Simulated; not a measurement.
# Tb6Mn6Si2Ga3In, PBE: a self-consistent calculation at fixed positions

Program: an electronic-structure code (development build), plane waves with its own PAW datasets. The cell is a crystal's, with a point defect. It was generated, and needn't be a real material.

## Input

Lengths are in Å, energies in eV and positions fractional. Keys for the starting density, mixing and convergence are left out.

```yaml
crystal:
  lattice:
    - [6.925267, 0.011712, 0.023925]
    - [-3.45249, 6.380429, -0.00987]
    - [0.029257, 0.002955, 8.489947]
  atoms:
    - { symbol: Tb, position: [0.568171, 0.980782, 0.239642] }
    - { symbol: Tb, position: [0.568931, 0.990909, 0.754237] }
    - { symbol: Tb, position: [0.441726, 0.414977, 0.260381] }
    - { symbol: Tb, position: [0.424161, 0.419345, 0.754364] }
    - { symbol: Tb, position: [0.990568, 0.559299, 0.244878] }
    - { symbol: Tb, position: [0.020461, 0.565031, 0.747522] }
    - { symbol: Mn, position: [0.240055, 0.003603, 0.013409] }
    - { symbol: Mn, position: [0.231417, 0.984729, 0.511541] }
    - { symbol: Mn, position: [0.765235, 0.764164, 0.990951] }
    - { symbol: Mn, position: [0.739793, 0.739437, 0.500635] }
    - { symbol: Mn, position: [0.99272, 0.227358, 0.980964] }
    - { symbol: Mn, position: [0.001892, 0.241823, 0.495549] }
    - { symbol: Si, position: [0.002925, 0.006612, 0.262984] }
    - { symbol: Si, position: [0.982039, 0.985418, 0.754427] }
    - { symbol: Ga, position: [0.342594, 0.668912, 0.994132] }
    - { symbol: Ga, position: [0.346621, 0.676952, 0.501814] }
    - { symbol: In, position: [0.658416, 0.319815, 0.003097] }
    - { symbol: Ga, position: [0.657185, 0.32274, 0.496104] }
kpoints:
  mp_grid: { grid: [3, 3, 2], shift: [0.5, 0.5, 0.0] }
magnetization:
  spin_polarized: false
scf:
  occupations: { method: fermi_dirac }
  lower_state_search: "off"
hamiltonian:
  pseudopotentials: { kind: paw }
  xc: pbe
basis:
  ecutwfc: 420
```

## Result

- Free energy: -101241.0842 eV per cell, -5624.5047 eV per atom (its zero depends on the PAW datasets)
- Energy extrapolated to zero smearing: -101238.4221 eV per cell
- Valence electrons: 264
- k-points at the start of the run: 10
- Spin: not polarised

Electrons near each atom are the smooth valence density's integral over a sphere (radii in Å: Tb 1.40, Mn 1.40, Si 1.40, Ga 1.40, In 1.40). The spheres may overlap, only waves up to 11 Å⁻¹ are summed, and the values aren't ionic charges.

| Atom | Electrons |
|---|---|
| Tb 1 | 16.88 |
| Tb 2 | 16.90 |
| Tb 3 | 16.91 |
| Tb 4 | 16.88 |
| Tb 5 | 16.86 |
| Tb 6 | 16.87 |
| Mn 7 | 14.20 |
| Mn 8 | 14.17 |
| Mn 9 | 14.20 |
| Mn 10 | 14.19 |
| Mn 11 | 14.22 |
| Mn 12 | 14.15 |
| Si 13 | 3.16 |
| Si 14 | 3.22 |
| Ga 15 | 12.16 |
| Ga 16 | 12.19 |
| In 17 | 11.82 |
| Ga 18 | 12.14 |

Long-wave Fourier components of the smooth valence density, as its integral over the cell times exp(-iG·r), in electrons:

| h k l | d, Å | Re | Im |
|---|---|---|---|
| 0 0 1 | 8.490 | 0.61 | 2.15 |
| 0 1 0 | 6.386 | -11.2 | 0.36 |
| 1 0 0 | 6.096 | -16.9 | -0.31 |
| 1 -1 0 | 6.080 | -12.9 | 2.71 |
| 0 1 1 | 5.105 | 3.88 | -0.39 |
| 0 1 -1 | 5.102 | 5.71 | -0.67 |
| 1 0 1 | 4.967 | 5.29 | 2.56 |
| 1 -1 1 | 4.956 | -6.29 | 1.32 |
| 1 0 -1 | 4.937 | -2.48 | -1.13 |
| 1 -1 -1 | 4.929 | 5.25 | 1.77 |
| 0 0 2 | 4.245 | 24.6 | 2.47 |
| 1 1 0 | 3.632 | -8.81 | -3.49 |
| 1 -2 0 | 3.622 | -3.85 | 4.81 |
| 0 1 2 | 3.536 | 28.9 | -2.36 |

This state isn't known to be the ground state.
